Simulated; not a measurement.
# SiAs, PBE0: a self-consistent calculation at fixed positions

Program: an electronic-structure code (development build), plane waves with its own PAW datasets. The system is an isolated atom, molecule or cluster in a periodic box.

## Input

Lengths are in Å, energies in eV and positions fractional. Keys for the starting density, mixing and convergence are left out.

```yaml
crystal:
  lattice:
    - [10.031617, 0.0, 0.0]
    - [0.0, 9.455941, 0.0]
    - [0.0, 0.0, 9.506033]
  atoms:
    - { symbol: Si, position: [0.556618625, 0.466901927, 0.436093031], spin: 1.0 }
    - { symbol: As, position: [0.443381375, 0.533098073, 0.563906969] }
kpoints:
  mp_grid: { grid: [1, 1, 1], shift: [0, 0, 0] }
magnetization:
  spin_polarized: true
scf:
  occupations: { method: fermi_dirac }
hamiltonian:
  pseudopotentials: { kind: paw }
  xc: pbe0
basis:
  ecutwfc: 420
```

## Result

- Free energy: -5487.9728 eV per cell, -2743.9864 eV per atom (its zero depends on the PAW datasets)
- Energy extrapolated to zero smearing: -5487.9728 eV per cell
- Valence electrons: 19
- k-points at the start of the run: 1
- Spin: collinear
- Total spin moment of the cell: about 1.0 μB

Electrons near each atom are the smooth valence density's integral over a sphere (radii in Å: Si 1.40, As 1.40). The spheres may overlap, only waves up to 11 Å⁻¹ are summed, and the values aren't ionic charges. The spin moments are the program's own, from other spheres that don't overlap.

| Atom | Electrons | Spin moment, μB |
|---|---|---|
| Si 1 | 4.09 | 0.11 |
| As 2 | 14.35 | 0.09 |

Long-wave Fourier components of the smooth valence density, as its integral over the cell times exp(-iG·r), in electrons:

| h k l | d, Å | Re | Im |
|---|---|---|---|
| 1 0 0 | 10.032 | -16.8 | -3.83 |
| 0 0 1 | 9.506 | -16.4 | 4.29 |
| 0 1 0 | 9.456 | -17.4 | 2.26 |
| 1 0 1 | 6.900 | 16.8 | -0.49 |
| 1 0 -1 | 6.900 | 12.4 | 7.40 |
| 1 1 0 | 6.881 | 16.6 | 1.58 |
| 1 -1 0 | 6.881 | 14.3 | 5.74 |
| 0 1 1 | 6.704 | 13.8 | -6.14 |
| 0 1 -1 | 6.704 | 16.4 | 2.06 |
| 1 1 1 | 5.574 | -15.3 | 2.63 |
| 1 1 -1 | 5.574 | -13.6 | -5.48 |
| 1 -1 1 | 5.574 | -15.6 | -1.69 |
| 1 -1 -1 | 5.574 | -9.30 | -8.67 |
| 2 0 0 | 5.016 | 11.6 | 6.76 |

This state isn't known to be the ground state.
